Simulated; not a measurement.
# Sc2Al2S2C2, PBE: a self-consistent calculation at fixed positions

Program: an electronic-structure code (development build), plane waves with its own PAW datasets. The cell is a known structure type with other elements put in, then strained and with its atoms displaced. It was generated, and needn't be a real material.

## Input

Lengths are in Å, energies in eV and positions fractional. Keys for the starting density, mixing and convergence are left out.

```yaml
crystal:
  lattice:
    - [1.637846, 2.954923, -0.117]
    - [-1.845773, 3.07497, -0.083526]
    - [-0.033772, -2.366483, 10.835951]
  atoms:
    - { symbol: Sc, position: [0.008528, 0.98532, 0.994987] }
    - { symbol: Sc, position: [0.491295, 0.508567, 0.499708] }
    - { symbol: Al, position: [0.749388, 0.728593, 0.219595] }
    - { symbol: Al, position: [0.257775, 0.25858, 0.778487] }
    - { symbol: S, position: [0.189254, 0.202986, 0.594656] }
    - { symbol: S, position: [0.794069, 0.801391, 0.402123] }
    - { symbol: C, position: [0.614969, 0.625539, 0.853725] }
    - { symbol: C, position: [0.355837, 0.392038, 0.143488] }
kpoints:
  mp_grid: { grid: [6, 6, 2], shift: [0.0, 0.5, 0.0] }
magnetization:
  spin_polarized: false
scf:
  occupations: { method: fermi_dirac, width: 0.0601 }
  lower_state_search: "off"
hamiltonian:
  pseudopotentials: { kind: paw }
  xc: pbe
basis:
  ecutwfc: 420
```

## Result

- Free energy: -7653.8892 eV per cell, -956.7362 eV per atom (its zero depends on the PAW datasets)
- Energy extrapolated to zero smearing: -7653.8827 eV per cell
- Valence electrons: 48
- k-points at the start of the run: 36
- Spin: not polarised

Electrons near each atom are the smooth valence density's integral over a sphere (radii in Å: Sc 1.40, Al 1.40, S 1.32, C 1.06). The spheres may overlap, only waves up to 11 Å⁻¹ are summed, and the values aren't ionic charges.

| Atom | Electrons |
|---|---|
| Sc 1 | 9.49 |
| Sc 2 | 10.81 |
| Al 3 | 2.81 |
| Al 4 | 2.78 |
| S 5 | 6.05 |
| S 6 | 6.04 |
| C 7 | 3.68 |
| C 8 | 3.67 |

Long-wave Fourier components of the smooth valence density, as its integral over the cell times exp(-iG·r), in electrons:

| h k l | d, Å | Re | Im |
|---|---|---|---|
| 0 0 1 | 10.749 | -3.51 | 0.25 |
| 0 0 2 | 5.375 | 16.1 | 0.58 |
| 0 0 3 | 3.583 | -4.77 | 0.54 |
| 0 1 0 | 3.086 | -2.37 | 1.15 |
| 0 1 -1 | 3.057 | 7.70 | 0.08 |
| 1 1 -1 | 3.010 | -2.32 | -0.01 |
| 1 1 0 | 2.918 | 7.43 | 0.06 |
| 1 0 -1 | 2.902 | 8.04 | -0.28 |
| 1 0 0 | 2.897 | -1.68 | -0.90 |
| 0 1 1 | 2.883 | 9.91 | 0.69 |
| 1 1 -2 | 2.880 | 9.88 | -0.23 |
| 0 1 -2 | 2.814 | 8.47 | 0.08 |
| 1 0 -2 | 2.715 | 8.04 | -0.52 |
| 1 0 1 | 2.703 | 9.07 | -0.17 |

This state isn't known to be the ground state.
